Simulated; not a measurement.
# Fe10Si6, LDA: a self-consistent calculation at fixed positions

Program: an electronic-structure code (development build), plane waves with its own PAW datasets. The cell matches entry 9014174 of the Crystallography Open Database, at 0.997 times its volume per atom.

## Input

Lengths are in Å, energies in eV and positions fractional. Keys for the starting density, mixing and convergence are left out.

```yaml
crystal:
  lattice:
    - [6.74526517, 0.0, 0.0]
    - [-3.37263259, 5.84157426, 0.0]
    - [0.0, 0.0, 4.7351318]
  atoms:
    - { symbol: Fe, position: [0.33333, 0.66667, 0.0] }
    - { symbol: Fe, position: [0.66666, 0.33333, 0.5] }
    - { symbol: Fe, position: [0.66667, 0.33333, 0.0] }
    - { symbol: Fe, position: [0.33334, 0.66667, 0.5] }
    - { symbol: Fe, position: [0.237, 0.0, 0.25] }
    - { symbol: Fe, position: [0.237, 0.237, 0.75] }
    - { symbol: Fe, position: [0.0, 0.237, 0.25] }
    - { symbol: Fe, position: [0.763, 0.0, 0.75] }
    - { symbol: Fe, position: [0.763, 0.763, 0.25] }
    - { symbol: Fe, position: [0.0, 0.763, 0.75] }
    - { symbol: Si, position: [0.605, 0.0, 0.25] }
    - { symbol: Si, position: [0.605, 0.605, 0.75] }
    - { symbol: Si, position: [0.0, 0.605, 0.25] }
    - { symbol: Si, position: [0.395, 0.0, 0.75] }
    - { symbol: Si, position: [0.395, 0.395, 0.25] }
    - { symbol: Si, position: [0.0, 0.395, 0.75] }
kpoints:
  mp_grid: { grid: [3, 3, 4], shift: [0.0, 0.0, 0.0] }
magnetization:
  spin_polarized: false
scf:
  occupations: { method: fermi_dirac }
  lower_state_search: "off"
hamiltonian:
  pseudopotentials: { kind: paw }
  xc: lda
basis:
  ecutwfc: 420
```

## Result

- Free energy: -47857.3576 eV per cell, -2991.0848 eV per atom (its zero depends on the PAW datasets)
- Energy extrapolated to zero smearing: -47856.9297 eV per cell
- Valence electrons: 184
- k-points at the start of the run: 9
- Spin: not polarised

Electrons near each atom are the smooth valence density's integral over a sphere (radii in Å: Fe 1.40, Si 1.40). The spheres may overlap, only waves up to 11 Å⁻¹ are summed, and the values aren't ionic charges.

| Atom | Electrons |
|---|---|
| Fe 1 | 16.45 |
| Fe 2 | 16.45 |
| Fe 3 | 16.45 |
| Fe 4 | 16.45 |
| Fe 5 | 15.91 |
| Fe 6 | 15.91 |
| Fe 7 | 15.91 |
| Fe 8 | 15.91 |
| Fe 9 | 15.91 |
| Fe 10 | 15.91 |
| Si 11 | 4.01 |
| Si 12 | 4.01 |
| Si 13 | 4.01 |
| Si 14 | 4.01 |
| Si 15 | 4.01 |
| Si 16 | 4.01 |

Long-wave Fourier components of the smooth valence density, as its integral over the cell times exp(-iG·r), in electrons:

| h k l | d, Å | Re | Im |
|---|---|---|---|
| 0 1 0 | 5.842 | 1.43 | 0.00 |
| 1 0 0 | 5.842 | 1.43 | 0.00 |
| 1 -1 0 | 5.842 | 1.43 | 0.00 |
| 1 1 0 | 3.373 | 25.0 | 0.00 |
| 1 -2 0 | 3.373 | 25.0 | 0.00 |
| 2 -1 0 | 3.373 | 25.0 | 0.00 |
| 0 2 0 | 2.921 | -41.7 | 0.00 |
| 2 0 0 | 2.921 | -41.7 | 0.00 |
| 2 -2 0 | 2.921 | -41.7 | 0.00 |
| 1 1 1 | 2.747 | -36.1 | 0.00 |
| 1 1 -1 | 2.747 | 36.1 | 0.00 |
| 1 -2 1 | 2.747 | -36.1 | 0.00 |
| 1 -2 -1 | 2.747 | 36.1 | 0.00 |
| 2 -1 1 | 2.747 | 36.1 | 0.00 |

This state isn't known to be the ground state.
